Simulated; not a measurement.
# CuMo, r2SCANh: a self-consistent calculation at fixed positions

Program: an electronic-structure code (development build), plane waves with its own PAW datasets. The cell is a known structure type with other elements put in, at an estimated volume. It was generated, and needn't be a real material.

## Input

Lengths are in Å, energies in eV and positions fractional. Keys for the starting density, mixing and convergence are left out.

```yaml
crystal:
  lattice:
    - [0.0, 2.49094129, 2.49094129]
    - [2.49094129, 0.0, 2.49094129]
    - [2.49094129, 2.49094129, 0.0]
  atoms:
    - { symbol: Cu, position: [0.0, 0.0, 0.0] }
    - { symbol: Mo, position: [0.25, 0.25, 0.25] }
kpoints:
  mp_grid: { grid: [4, 4, 4], shift: [0, 0, 0] }
magnetization:
  spin_polarized: false
scf:
  occupations: { method: fermi_dirac }
hamiltonian:
  pseudopotentials: { kind: paw }
  xc: r2scanh
basis:
  ecutwfc: 500
```

## Result

The hybrid ran on the mesh above. Its free energy and density were then corrected to a 6×6×6 mesh, by adding the change that an r2SCAN run showed between the two meshes.

- Free energy: -11592.1612 eV per cell, -5796.0806 eV per atom (its zero depends on the PAW datasets)
- Valence electrons: 33
- k-points at the start of the run: 8
- Spin: not polarised

Electrons near each atom are the smooth valence density's integral over a sphere (radii in Å: Cu 1.40, Mo 1.40). The spheres may overlap, only waves up to 11 Å⁻¹ are summed, and the values aren't ionic charges.

| Atom | Electrons |
|---|---|
| Cu 1 | 20.20 |
| Mo 2 | 13.16 |

Long-wave Fourier components of the smooth valence density, as its integral over the cell times exp(-iG·r), in electrons:

| h k l | d, Å | Re | Im |
|---|---|---|---|
| 0 0 1 | 2.876 | 14.3 | -7.30 |
| 0 1 0 | 2.876 | 14.3 | -7.30 |
| 1 0 0 | 2.876 | 14.3 | -7.30 |
| 1 1 1 | 2.876 | 14.3 | 7.30 |
| 0 1 1 | 2.491 | 7.01 | 0.00 |
| 1 0 1 | 2.491 | 7.01 | 0.00 |
| 1 1 0 | 2.491 | 7.01 | 0.00 |
| 0 1 -1 | 1.761 | 13.5 | 0.00 |
| 1 0 -1 | 1.761 | 13.5 | 0.00 |
| 1 1 2 | 1.761 | 13.5 | 0.00 |
| 1 2 1 | 1.761 | 13.5 | 0.00 |
| 1 -1 0 | 1.761 | 13.5 | 0.00 |
| 2 1 1 | 1.761 | 13.5 | 0.00 |
| 0 1 2 | 1.502 | 8.49 | 2.17 |

This state isn't known to be the ground state.
